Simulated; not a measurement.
# Ga2Sb2, a composed functional: a self-consistent calculation at fixed positions

Program: an electronic-structure code (development build), plane waves with its own PAW datasets. The cell is strained, with displaced atoms. It was generated, and needn't be a real material.

## Input

Lengths are in Å, energies in eV and positions fractional. Keys for the starting density, mixing and convergence are left out.

```yaml
crystal:
  lattice:
    - [-2.954023, 5.962533, 3.022611]
    - [2.981602, 0.035879, 2.978432]
    - [2.983455, 2.978969, 0.034026]
  atoms:
    - { symbol: Ga, position: [0.98319, 0.915288, 0.05766] }
    - { symbol: Ga, position: [0.530513, 0.518303, 0.977199] }
    - { symbol: Sb, position: [0.155028, 0.359028, 0.245308] }
    - { symbol: Sb, position: [0.626515, 0.932038, 0.19852] }
kpoints:
  mp_grid: { grid: [3, 5, 5], shift: [0.5, 0.0, 0.5] }
magnetization:
  spin_polarized: false
scf:
  occupations: { method: fermi_dirac }
  lower_state_search: "off"
hamiltonian:
  pseudopotentials: { kind: paw }
  xc: { exchange: rpw86, correlation: pbe }
basis:
  ecutwfc: 420
```

## Result

- Free energy: -20696.1343 eV per cell, -5174.0336 eV per atom (its zero depends on the PAW datasets)
- Energy extrapolated to zero smearing: -20696.1300 eV per cell
- Valence electrons: 56
- k-points at the start of the run: 38
- Spin: not polarised

Electrons near each atom are the smooth valence density's integral over a sphere (radii in Å: Ga 1.40, Sb 1.40). The spheres may overlap, only waves up to 11 Å⁻¹ are summed, and the values aren't ionic charges.

| Atom | Electrons |
|---|---|
| Ga 1 | 12.18 |
| Ga 2 | 12.41 |
| Sb 3 | 13.26 |
| Sb 4 | 13.43 |

Long-wave Fourier components of the smooth valence density, as its integral over the cell times exp(-iG·r), in electrons:

| h k l | d, Å | Re | Im |
|---|---|---|---|
| 1 0 0 | 6.888 | -1.61 | 1.96 |
| 0 1 1 | 3.603 | -1.27 | 0.15 |
| 1 0 1 | 3.569 | -3.90 | 1.05 |
| 0 1 0 | 3.568 | 1.51 | 2.50 |
| 1 1 1 | 3.465 | 20.1 | 20.9 |
| 2 0 0 | 3.444 | 14.8 | -20.8 |
| 0 0 1 | 3.413 | 22.1 | -21.2 |
| 1 -1 0 | 3.410 | 18.0 | 14.0 |
| 1 -1 -1 | 2.976 | 0.62 | -0.02 |
| 1 1 0 | 2.972 | -1.15 | 6.59 |
| 2 0 1 | 2.971 | 0.99 | -3.13 |
| 2 1 1 | 2.756 | 0.79 | 4.94 |
| 1 0 -1 | 2.718 | -0.98 | 7.51 |
| 2 -1 0 | 2.715 | 4.05 | -5.35 |

This state isn't known to be the ground state.
